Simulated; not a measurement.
# Ag4O6C2Ca4Ni4Ge4H4, r2SCAN: a self-consistent calculation at fixed positions

Program: an electronic-structure code (development build), plane waves with its own PAW datasets. The cell is a stack of two films. It was generated, and needn't be a real material.

## Input

Lengths are in Å, energies in eV and positions fractional. Keys for the starting density, mixing and convergence are left out.

```yaml
crystal:
  lattice:
    - [3.624976, 0.090342, 0.008087]
    - [0.147125, 9.262945, -0.067214]
    - [0.028323, -0.092186, 12.492822]
  atoms:
    - { symbol: Ag, position: [0.093391, 0.202603, 0.304844] }
    - { symbol: Ag, position: [0.626212, 0.725437, 0.281561] }
    - { symbol: Ag, position: [0.574824, 0.197503, 0.045084] }
    - { symbol: Ag, position: [0.04564, 0.693123, 0.07282] }
    - { symbol: O, position: [0.703706, 0.498988, 0.093539] }
    - { symbol: O, position: [0.925863, 0.902895, 0.256059] }
    - { symbol: O, position: [0.122765, 0.885094, 0.081607] }
    - { symbol: O, position: [0.508878, 0.326687, 0.178943] }
    - { symbol: O, position: [0.470922, 0.509724, 0.272344] }
    - { symbol: O, position: [0.1439, 0.078458, 0.173622] }
    - { symbol: C, position: [0.071065, 0.970443, 0.165973] }
    - { symbol: C, position: [0.542756, 0.432523, 0.189063] }
    - { symbol: Ca, position: [0.452329, 0.859862, 0.446486] }
    - { symbol: Ca, position: [0.460847, 0.845057, 0.750948] }
    - { symbol: Ca, position: [0.964318, 0.524145, 0.595618] }
    - { symbol: Ca, position: [0.956381, 0.537197, 0.891905] }
    - { symbol: Ni, position: [0.472306, 0.190473, 0.596522] }
    - { symbol: Ni, position: [0.419449, 0.203066, 0.878047] }
    - { symbol: Ni, position: [0.945041, 0.185785, 0.443126] }
    - { symbol: Ni, position: [0.933775, 0.183879, 0.737849] }
    - { symbol: Ge, position: [0.483929, 0.346841, 0.43799] }
    - { symbol: Ge, position: [0.477171, 0.346355, 0.737667] }
    - { symbol: Ge, position: [0.9259, 0.035056, 0.580991] }
    - { symbol: Ge, position: [0.943775, 0.040181, 0.889182] }
    - { symbol: H, position: [0.44313, 0.697808, 0.598375] }
    - { symbol: H, position: [0.442305, 0.724044, 0.877337] }
    - { symbol: H, position: [0.922995, 0.70005, 0.442416] }
    - { symbol: H, position: [0.914327, 0.683717, 0.747546] }
kpoints:
  mp_grid: { grid: [5, 2, 2], shift: [0.5, 0.0, 0.0] }
magnetization:
  spin_polarized: false
scf:
  occupations: { method: fermi_dirac }
  lower_state_search: "off"
hamiltonian:
  pseudopotentials: { kind: paw }
  xc: r2scan
basis:
  ecutwfc: 500
```

## Result

- Free energy: -82260.0107 eV per cell, -2937.8575 eV per atom (its zero depends on the PAW datasets)
- Energy extrapolated to zero smearing: -82259.9378 eV per cell
- Valence electrons: 292
- k-points at the start of the run: 12
- Spin: not polarised

Electrons near each atom are the smooth valence density's integral over a sphere (radii in Å: Ag 1.40, O 0.95, C 1.06, Ca 1.40, Ni 1.38, Ge 1.40, H 0.66). The spheres may overlap, only waves up to 11 Å⁻¹ are summed, and the values aren't ionic charges.

| Atom | Electrons |
|---|---|
| Ag 1 | 19.21 |
| Ag 2 | 18.21 |
| Ag 3 | 18.28 |
| Ag 4 | 18.41 |
| O 5 | 5.74 |
| O 6 | 5.85 |
| O 7 | 6.04 |
| O 8 | 6.56 |
| O 9 | 5.99 |
| O 10 | 6.45 |
| C 11 | 6.68 |
| C 12 | 6.97 |
| Ca 13 | 8.52 |
| Ca 14 | 8.50 |
| Ca 15 | 8.42 |
| Ca 16 | 8.38 |
| Ni 17 | 18.08 |
| Ni 18 | 18.15 |
| Ni 19 | 19.47 |
| Ni 20 | 18.06 |
| Ge 21 | 13.06 |
| Ge 22 | 13.43 |
| Ge 23 | 13.42 |
| Ge 24 | 12.99 |
| H 25 | 0.66 |
| H 26 | 0.66 |
| H 27 | 0.64 |
| H 28 | 0.67 |

Long-wave Fourier components of the smooth valence density, as its integral over the cell times exp(-iG·r), in electrons:

| h k l | d, Å | Re | Im |
|---|---|---|---|
| 0 0 1 | 12.492 | -3.14 | -6.94 |
| 0 1 0 | 9.256 | 30.1 | -71.8 |
| 0 1 -1 | 7.490 | -39.9 | 9.20 |
| 0 1 1 | 7.385 | 26.8 | 34.0 |
| 0 0 2 | 6.246 | -9.66 | -3.01 |
| 0 1 -2 | 5.213 | -8.19 | -9.99 |
| 0 1 2 | 5.142 | 19.8 | -1.07 |
| 0 2 0 | 4.628 | -62.2 | -45.8 |
| 0 2 -1 | 4.361 | -2.67 | -23.9 |
| 0 2 1 | 4.319 | 14.9 | -0.26 |
| 0 0 3 | 4.164 | -3.18 | -5.98 |
| 0 1 -3 | 3.818 | -1.11 | -5.74 |
| 0 1 3 | 3.776 | -12.7 | 17.3 |
| 0 2 -2 | 3.745 | 12.1 | -0.79 |

This state isn't known to be the ground state.
